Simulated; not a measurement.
# CsHg4As3, a composed functional: a self-consistent calculation at fixed positions

Program: an electronic-structure code (development build), plane waves with its own PAW datasets. The cell is a known structure type with other elements put in, at an estimated volume. It was generated, and needn't be a real material.

## Input

Lengths are in Å, energies in eV and positions fractional. Keys for the starting density, mixing and convergence are left out.

```yaml
crystal:
  lattice:
    - [4.582134, 0.0, 0.0]
    - [0.0, 4.582134, 0.0]
    - [0.0, 0.0, 10.986327]
  atoms:
    - { symbol: Cs, position: [0.0, 0.0, 0.5] }
    - { symbol: Hg, position: [0.0, 0.5, 0.16323] }
    - { symbol: Hg, position: [0.5, 0.0, 0.16323] }
    - { symbol: Hg, position: [0.0, 0.5, 0.83677] }
    - { symbol: Hg, position: [0.5, 0.0, 0.83677] }
    - { symbol: As, position: [0.5, 0.5, 0.3015] }
    - { symbol: As, position: [0.5, 0.5, 0.6985] }
    - { symbol: As, position: [0.0, 0.0, 0.0] }
kpoints:
  mp_grid: { grid: [4, 4, 2], shift: [0.5, 0.5, 0.0] }
magnetization:
  spin_polarized: false
scf:
  occupations: { method: cold, width: 0.2012 }
  lower_state_search: "off"
hamiltonian:
  pseudopotentials: { kind: paw }
  xc:
    exchange: { pbe: { weight: 1.0, kappa: 0.719, mu: 0.1102 } }
    correlation: pbe
basis:
  ecutwfc: 420
```

## Result

- Free energy: -74470.8544 eV per cell, -9308.8568 eV per atom (its zero depends on the PAW datasets)
- Energy extrapolated to zero smearing: -74470.8576 eV per cell
- Valence electrons: 134
- k-points at the start of the run: 6
- Spin: not polarised

Electrons near each atom are the smooth valence density's integral over a sphere (radii in Å: Cs 1.40, Hg 1.40, As 1.40). The spheres may overlap, only waves up to 11 Å⁻¹ are summed, and the values aren't ionic charges.

| Atom | Electrons |
|---|---|
| Cs 1 | 6.67 |
| Hg 2 | 18.54 |
| Hg 3 | 18.54 |
| Hg 4 | 18.54 |
| Hg 5 | 18.54 |
| As 6 | 13.90 |
| As 7 | 13.90 |
| As 8 | 13.88 |

Long-wave Fourier components of the smooth valence density, as its integral over the cell times exp(-iG·r), in electrons:

| h k l | d, Å | Re | Im |
|---|---|---|---|
| 0 0 1 | 10.986 | 37.0 | 0.00 |
| 0 0 2 | 5.493 | -33.3 | 0.00 |
| 0 1 0 | 4.582 | -7.16 | 0.00 |
| 1 0 0 | 4.582 | -7.16 | 0.00 |
| 0 1 1 | 4.229 | 14.7 | 0.00 |
| 0 1 -1 | 4.229 | 14.7 | 0.00 |
| 1 0 1 | 4.229 | 14.7 | 0.00 |
| 1 0 -1 | 4.229 | 14.7 | 0.00 |
| 0 0 3 | 3.662 | -31.6 | 0.00 |
| 0 1 2 | 3.519 | 32.5 | 0.00 |
| 0 1 -2 | 3.519 | 32.5 | 0.00 |
| 1 0 2 | 3.519 | 32.5 | 0.00 |
| 1 0 -2 | 3.519 | 32.5 | 0.00 |
| 1 1 0 | 3.240 | -17.9 | 0.00 |

This state isn't known to be the ground state.
